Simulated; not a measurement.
# CuBr2, r2SCAN: a self-consistent calculation at fixed positions

Program: an electronic-structure code (development build), plane waves with its own PAW datasets. The cell is a known structure type with other elements put in, then strained and with its atoms displaced. It was generated, and needn't be a real material.

## Input

Lengths are in Å, energies in eV and positions fractional. Keys for the starting density, mixing and convergence are left out.

```yaml
crystal:
  lattice:
    - [3.457967, 0.053031, -0.070612]
    - [-1.683057, 3.33437, 0.097617]
    - [-1.829619, 1.211923, 6.04028]
  atoms:
    - { symbol: Cu, position: [0.026835, 0.017292, 0.006707] }
    - { symbol: Br, position: [0.238887, 0.751844, 0.764319] }
    - { symbol: Br, position: [0.781785, 0.247895, 0.242501] }
kpoints:
  mp_grid: { grid: [6, 6, 3], shift: [0.5, 0.5, 0.5] }
magnetization:
  spin_polarized: false
scf:
  occupations: { method: fermi_dirac }
  lower_state_search: "off"
hamiltonian:
  pseudopotentials: { kind: paw }
  xc: r2scan
basis:
  ecutwfc: 500
```

## Result

- Free energy: -12217.9201 eV per cell, -4072.6400 eV per atom (its zero depends on the PAW datasets)
- Energy extrapolated to zero smearing: -12217.8477 eV per cell
- Valence electrons: 33
- k-points at the start of the run: 54
- Spin: not polarised

Electrons near each atom are the smooth valence density's integral over a sphere (radii in Å: Cu 1.40, Br 1.40). The spheres may overlap, only waves up to 11 Å⁻¹ are summed, and the values aren't ionic charges.

| Atom | Electrons |
|---|---|
| Cu 1 | 18.36 |
| Br 2 | 6.12 |
| Br 3 | 6.12 |

Long-wave Fourier components of the smooth valence density, as the integral over the cell of the density times exp(-iG·r), in electrons:

| h k l | d, Å | Re | Im |
|---|---|---|---|
| 0 0 1 | 5.977 | 18.2 | -0.75 |
| 0 1 0 | 3.277 | 15.0 | -1.63 |
| 0 1 1 | 3.186 | 8.41 | -2.12 |
| 1 0 0 | 3.055 | 15.2 | -2.50 |
| 1 -1 -1 | 3.019 | 13.3 | -0.20 |
| 0 0 2 | 2.989 | 8.90 | -0.99 |
| 1 0 -1 | 2.956 | 8.89 | -1.59 |
| 1 -1 0 | 2.829 | 9.09 | -0.52 |
| 0 1 -1 | 2.638 | 17.9 | -0.82 |
| 1 -1 -2 | 2.578 | 17.4 | 0.24 |
| 1 0 1 | 2.534 | 16.9 | -3.14 |
| 0 1 2 | 2.501 | 12.4 | -2.53 |
| 1 0 -2 | 2.372 | 11.9 | -1.07 |
| 1 -1 1 | 2.258 | 12.6 | -1.28 |

This state isn't known to be the ground state.
